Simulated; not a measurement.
# Ir4Cm2, PBE: a self-consistent calculation at fixed positions

Program: an electronic-structure code (development build), plane waves with its own PAW datasets. The cell matches entry 1524325 of the Crystallography Open Database, at 0.998 times its volume per atom.

## Input

Lengths are in Å, energies in eV and positions fractional. Keys for the starting density, mixing and convergence are left out.

```yaml
crystal:
  lattice:
    - [0.0, 3.778199, 3.778199]
    - [3.778199, 0.0, 3.778199]
    - [3.778199, 3.778199, 0.0]
  atoms:
    - { symbol: Ir, position: [0.625, 0.625, 0.625] }
    - { symbol: Ir, position: [0.125, 0.625, 0.625] }
    - { symbol: Ir, position: [0.625, 0.625, 0.125] }
    - { symbol: Ir, position: [0.625, 0.125, 0.625] }
    - { symbol: Cm, position: [0.0, 0.0, 0.0] }
    - { symbol: Cm, position: [0.25, 0.25, 0.25] }
kpoints:
  mp_grid: { grid: [4, 4, 4], shift: [0.0, 0.0, 0.0] }
magnetization:
  spin_polarized: false
scf:
  occupations: { method: fermi_dirac }
  lower_state_search: "off"
hamiltonian:
  pseudopotentials: { kind: paw }
  xc: pbe
basis:
  ecutwfc: 420
```

## Result

- Free energy: -80125.9165 eV per cell, -13354.3194 eV per atom (its zero depends on the PAW datasets)
- Energy extrapolated to zero smearing: -80125.4046 eV per cell
- Valence electrons: 104
- k-points at the start of the run: 8
- Spin: not polarised

Electrons near each atom are the smooth valence density's integral over a sphere (radii in Å: Ir 1.40, Cm 1.40). The spheres may overlap, only waves up to 11 Å⁻¹ are summed, and the values aren't ionic charges.

| Atom | Electrons |
|---|---|
| Ir 1 | 16.12 |
| Ir 2 | 16.12 |
| Ir 3 | 16.12 |
| Ir 4 | 16.12 |
| Cm 5 | 15.57 |
| Cm 6 | 15.57 |

Long-wave Fourier components of the smooth valence density, as its integral over the cell times exp(-iG·r), in electrons:

| h k l | d, Å | Re | Im |
|---|---|---|---|
| 1 1 1 | 4.363 | -5.44 | -5.44 |
| 0 0 1 | 4.363 | -5.44 | 5.44 |
| 0 1 0 | 4.363 | -5.44 | 5.44 |
| 1 0 0 | 4.363 | -5.44 | 5.44 |
| 0 1 -1 | 2.672 | 16.7 | 0.00 |
| 1 0 -1 | 2.672 | 16.7 | 0.00 |
| 1 1 2 | 2.672 | 16.7 | 0.00 |
| 1 2 1 | 2.672 | 16.7 | 0.00 |
| 1 -1 0 | 2.672 | 16.7 | 0.00 |
| 2 1 1 | 2.672 | 16.7 | 0.00 |
| 0 2 1 | 2.278 | 16.7 | 16.7 |
| 1 2 2 | 2.278 | 16.7 | -16.7 |
| 1 -1 1 | 2.278 | 16.7 | -16.7 |
| 1 -1 -1 | 2.278 | 16.7 | 16.7 |

This state isn't known to be the ground state.
